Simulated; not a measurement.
# Ag2Ga2Se4, LDA: a self-consistent calculation at fixed positions

Program: an electronic-structure code (development build), plane waves with its own PAW datasets. The cell is strained, with displaced atoms. It was generated, and needn't be a real material.

## Input

Lengths are in Å, energies in eV and positions fractional. Keys for the starting density, mixing and convergence are left out.

```yaml
crystal:
  lattice:
    - [-0.019883, 5.708361, -0.167143]
    - [6.043364, -0.019883, 0.03775]
    - [2.977359, 2.996467, -5.603897]
  atoms:
    - { symbol: Ag, position: [0.996005, 0.968545, 0.023237] }
    - { symbol: Ag, position: [0.751621, 0.239242, 0.507922] }
    - { symbol: Ga, position: [0.502434, 0.49615, 0.008254] }
    - { symbol: Ga, position: [0.243961, 0.755519, 0.499952] }
    - { symbol: Se, position: [0.36158, 0.406487, 0.713053] }
    - { symbol: Se, position: [0.606868, 0.13362, 0.247709] }
    - { symbol: Se, position: [0.865305, 0.864916, 0.740175] }
    - { symbol: Se, position: [0.149567, 0.625516, 0.256088] }
kpoints:
  mp_grid: { grid: [4, 4, 3], shift: [0.5, 0.0, 0.5] }
magnetization:
  spin_polarized: false
scf:
  occupations: { method: gaussian, width: 0.1788 }
  lower_state_search: "off"
hamiltonian:
  pseudopotentials: { kind: paw }
  xc: lda
basis:
  ecutwfc: 420
```

## Result

- Free energy: -43865.9559 eV per cell, -5483.2445 eV per atom (its zero depends on the PAW datasets)
- Energy extrapolated to zero smearing: -43865.9559 eV per cell
- Valence electrons: 128
- k-points at the start of the run: 24
- Spin: not polarised

Electrons near each atom are the smooth valence density's integral over a sphere (radii in Å: Ag 1.40, Ga 1.40, Se 1.40). The spheres may overlap, only waves up to 11 Å⁻¹ are summed, and the values aren't ionic charges.

| Atom | Electrons |
|---|---|
| Ag 1 | 18.12 |
| Ag 2 | 18.21 |
| Ga 3 | 12.07 |
| Ga 4 | 12.28 |
| Se 5 | 15.09 |
| Se 6 | 15.13 |
| Se 7 | 15.16 |
| Se 8 | 15.21 |

Long-wave Fourier components of the smooth valence density, as the integral over the cell of the density times exp(-iG·r), in electrons:

| h k l | d, Å | Re | Im |
|---|---|---|---|
| 0 0 1 | 5.532 | -4.62 | -2.55 |
| 0 1 0 | 5.331 | 3.51 | 0.00 |
| 0 1 1 | 5.277 | 3.77 | 5.38 |
| 1 0 1 | 5.189 | 2.16 | -0.92 |
| 1 0 0 | 4.955 | 3.30 | 2.94 |
| 1 -1 0 | 4.160 | -0.33 | 0.76 |
| 1 1 1 | 4.134 | -0.02 | -4.87 |
| 1 -1 1 | 3.407 | 39.3 | 38.8 |
| 1 1 2 | 3.365 | 51.4 | -47.6 |
| 1 1 0 | 3.261 | 46.2 | 49.3 |
| 1 -1 -1 | 3.248 | 45.7 | -45.3 |
| 1 0 2 | 3.180 | 4.64 | 5.95 |
| 0 1 -1 | 3.165 | 6.17 | 9.29 |
| 0 1 2 | 3.131 | 2.52 | -4.28 |

This state isn't known to be the ground state.
